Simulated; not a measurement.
# Cu2Zn2, HSE06: a self-consistent calculation at fixed positions

Program: an electronic-structure code (development build), plane waves with its own PAW datasets. The cell is a known structure type with other elements put in, then strained and with its atoms displaced. It was generated, and needn't be a real material.

## Input

Lengths are in Å, energies in eV and positions fractional. Keys for the starting density, mixing and convergence are left out.

```yaml
crystal:
  lattice:
    - [0.007041, 3.161828, 3.118619]
    - [3.088801, 0.014316, 3.111344]
    - [3.110231, 3.175982, -0.007113]
  atoms:
    - { symbol: Cu, position: [0.970417, 0.997248, 0.981551], spin: 1.0 }
    - { symbol: Cu, position: [0.300115, 0.243182, 0.225066], spin: 1.0 }
    - { symbol: Zn, position: [0.519658, 0.456351, 0.544319], spin: 0.0 }
    - { symbol: Zn, position: [0.748697, 0.726287, 0.734559], spin: 0.0 }
kpoints:
  mp_grid: { grid: [3, 3, 3], shift: [0, 0, 0] }
magnetization:
  spin_polarized: true
scf:
  occupations: { method: fermi_dirac }
hamiltonian:
  pseudopotentials: { kind: paw }
  xc: hse06
basis:
  ecutwfc: 420
```

## Result

The hybrid ran on the mesh above. Its free energy and density were then corrected to a 5×5×5 mesh, by adding the change that a PBE run showed between the two meshes.

- Free energy: -19886.0674 eV per cell, -4971.5168 eV per atom (its zero depends on the PAW datasets)
- Valence electrons: 62
- k-points at the start of the run: 14
- Spin: collinear, with every site's spin moment under 0.01 μB

Electrons near each atom are the smooth valence density's integral over a sphere (radii in Å: Cu 1.40, Zn 1.40). The spheres may overlap, only waves up to 11 Å⁻¹ are summed, and the values aren't ionic charges.

| Atom | Electrons |
|---|---|
| Cu 1 | 18.39 |
| Cu 2 | 18.43 |
| Zn 3 | 11.17 |
| Zn 4 | 11.16 |

Long-wave Fourier components of the smooth valence density, as its integral over the cell times exp(-iG·r), in electrons:

| h k l | d, Å | Re | Im |
|---|---|---|---|
| 0 0 1 | 3.625 | 8.31 | -1.95 |
| 1 1 1 | 3.614 | 9.92 | 12.8 |
| 1 0 0 | 3.603 | 1.32 | -1.64 |
| 0 1 0 | 3.592 | 6.12 | -8.80 |
| 1 0 1 | 3.162 | -1.15 | 2.49 |
| 1 1 0 | 3.119 | 0.25 | 6.98 |
| 0 1 1 | 3.096 | 0.42 | -3.12 |
| 1 1 2 | 2.222 | 36.4 | 5.37 |
| 2 1 1 | 2.220 | 35.4 | 0.90 |
| 0 1 -1 | 2.220 | 37.3 | 1.38 |
| 1 0 -1 | 2.202 | 36.8 | -4.26 |
| 1 -1 0 | 2.202 | 36.7 | -5.87 |
| 1 2 1 | 2.192 | 36.8 | 6.83 |
| 1 0 2 | 1.906 | 6.54 | 13.3 |

This state isn't known to be the ground state.
